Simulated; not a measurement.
# Rb2BeF6, a composed functional: a self-consistent calculation at fixed positions

Program: an electronic-structure code (development build), plane waves with its own PAW datasets. The cell is a known structure type with other elements put in, at an estimated volume. It was generated, and needn't be a real material.

## Input

Lengths are in Å, energies in eV and positions fractional. Keys for the starting density, mixing and convergence are left out.

```yaml
crystal:
  lattice:
    - [0.0, 4.158032, 4.158032]
    - [4.158032, 0.0, 4.158032]
    - [4.158032, 4.158032, 0.0]
  atoms:
    - { symbol: Rb, position: [0.25, 0.25, 0.25] }
    - { symbol: Rb, position: [0.75, 0.75, 0.75] }
    - { symbol: Be, position: [0.0, 0.0, 0.0] }
    - { symbol: F, position: [0.795, 0.205, 0.205] }
    - { symbol: F, position: [0.205, 0.795, 0.205] }
    - { symbol: F, position: [0.205, 0.795, 0.795] }
    - { symbol: F, position: [0.795, 0.205, 0.795] }
    - { symbol: F, position: [0.205, 0.205, 0.795] }
    - { symbol: F, position: [0.795, 0.795, 0.205] }
kpoints:
  mp_grid: { grid: [4, 4, 4], shift: [0.0, 0.0, 0.0] }
magnetization:
  spin_polarized: false
scf:
  occupations: { method: fermi_dirac }
  lower_state_search: "off"
hamiltonian:
  pseudopotentials: { kind: paw }
  xc: { exchange: b88, correlation: vwn5 }
basis:
  ecutwfc: 420
```

## Result

- Free energy: -11660.6352 eV per cell, -1295.6261 eV per atom (its zero depends on the PAW datasets)
- Energy extrapolated to zero smearing: -11660.4273 eV per cell
- Valence electrons: 62
- k-points at the start of the run: 8
- Spin: not polarised

Electrons near each atom are the smooth valence density's integral over a sphere (radii in Å: Rb 1.40, Be 1.31, F 0.96). The spheres may overlap, only waves up to 11 Å⁻¹ are summed, and the values aren't ionic charges.

| Atom | Electrons |
|---|---|
| Rb 1 | 7.48 |
| Rb 2 | 7.48 |
| Be 3 | 4.53 |
| F 4 | 6.63 |
| F 5 | 6.63 |
| F 6 | 6.63 |
| F 7 | 6.63 |
| F 8 | 6.63 |
| F 9 | 6.63 |

Long-wave Fourier components of the smooth valence density, as its integral over the cell times exp(-iG·r), in electrons:

| h k l | d, Å | Re | Im |
|---|---|---|---|
| 0 0 1 | 4.801 | 11.7 | 0.00 |
| 0 1 0 | 4.801 | 11.7 | 0.00 |
| 1 0 0 | 4.801 | 11.7 | 0.00 |
| 1 1 1 | 4.801 | 11.7 | 0.00 |
| 0 1 1 | 4.158 | 3.69 | 0.00 |
| 1 0 1 | 4.158 | 3.69 | 0.00 |
| 1 1 0 | 4.158 | 3.69 | 0.00 |
| 0 1 -1 | 2.940 | 1.18 | 0.00 |
| 1 0 -1 | 2.940 | 1.18 | 0.00 |
| 1 1 2 | 2.940 | 1.18 | 0.00 |
| 1 2 1 | 2.940 | 1.18 | 0.00 |
| 1 -1 0 | 2.940 | 1.18 | 0.00 |
| 2 1 1 | 2.940 | 1.18 | 0.00 |
| 0 1 2 | 2.507 | -1.61 | 0.00 |

This state isn't known to be the ground state.
